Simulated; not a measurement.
# Sb4Hg4I4, r2SCAN: a self-consistent calculation at fixed positions

Program: an electronic-structure code (development build), plane waves with its own PAW datasets. The cell is a known structure type with other elements put in, then strained and with its atoms displaced. It was generated, and needn't be a real material.

## Input

Lengths are in Å, energies in eV and positions fractional. Keys for the starting density, mixing and convergence are left out.

```yaml
crystal:
  lattice:
    - [7.583743, -0.025063, -0.037408]
    - [-0.026129, 7.792297, -0.004769]
    - [-2.142586, 0.002607, 7.097201]
  atoms:
    - { symbol: Sb, position: [0.695518, 0.123317, 0.996992] }
    - { symbol: Sb, position: [0.347912, 0.624026, 0.514167] }
    - { symbol: Sb, position: [0.313335, 0.879746, 0.01295] }
    - { symbol: Sb, position: [0.690167, 0.354431, 0.498437] }
    - { symbol: Hg, position: [0.464474, 0.145655, 0.219912] }
    - { symbol: Hg, position: [0.525682, 0.665147, 0.263616] }
    - { symbol: Hg, position: [0.525378, 0.859308, 0.751131] }
    - { symbol: Hg, position: [0.472746, 0.355127, 0.743397] }
    - { symbol: I, position: [0.176506, 0.086414, 0.41001] }
    - { symbol: I, position: [0.826071, 0.58519, 0.109122] }
    - { symbol: I, position: [0.815491, 0.905594, 0.619653] }
    - { symbol: I, position: [0.175906, 0.422242, 0.888272] }
kpoints:
  mp_grid: { grid: [3, 3, 3], shift: [0.0, 0.0, 0.5] }
magnetization:
  spin_polarized: false
scf:
  occupations: { method: fermi_dirac }
  lower_state_search: "off"
hamiltonian:
  pseudopotentials: { kind: paw }
  xc: r2scan
total_charge: -2
basis:
  ecutwfc: 500
```

## Result

- Free energy: -111402.6141 eV per cell, -9283.5512 eV per atom (its zero depends on the PAW datasets)
- Energy extrapolated to zero smearing: -111402.5398 eV per cell
- Valence electrons: 210
- k-points at the start of the run: 14
- Spin: not polarised

Electrons near each atom are the smooth valence density's integral over a sphere (radii in Å: Sb 1.40, Hg 1.40, I 1.40). The spheres may overlap, only waves up to 11 Å⁻¹ are summed, and the values aren't ionic charges.

| Atom | Electrons |
|---|---|
| Sb 1 | 13.10 |
| Sb 2 | 13.24 |
| Sb 3 | 13.16 |
| Sb 4 | 13.05 |
| Hg 5 | 18.76 |
| Hg 6 | 18.74 |
| Hg 7 | 18.79 |
| Hg 8 | 18.74 |
| I 9 | 15.14 |
| I 10 | 15.13 |
| I 11 | 15.18 |
| I 12 | 15.15 |

Long-wave Fourier components of the smooth valence density, as its integral over the cell times exp(-iG·r), in electrons:

| h k l | d, Å | Re | Im |
|---|---|---|---|
| 0 1 0 | 7.792 | 2.98 | 0.83 |
| 1 0 0 | 7.249 | -67.1 | 0.69 |
| 0 0 1 | 7.087 | 0.68 | 3.01 |
| 1 0 -1 | 6.029 | 2.55 | -0.28 |
| 1 -1 0 | 5.325 | 2.11 | 2.82 |
| 1 1 0 | 5.290 | -5.47 | -2.34 |
| 0 1 -1 | 5.246 | -1.66 | 0.07 |
| 0 1 1 | 5.239 | 0.59 | -2.57 |
| 1 -1 -1 | 4.779 | -0.31 | -5.78 |
| 1 1 -1 | 4.758 | 4.00 | 3.94 |
| 1 0 1 | 4.455 | 1.44 | -0.89 |
| 0 2 0 | 3.896 | 3.66 | 1.10 |
| 1 -1 1 | 3.876 | -59.7 | -1.43 |
| 1 1 1 | 3.860 | -60.6 | 6.52 |

This state isn't known to be the ground state.
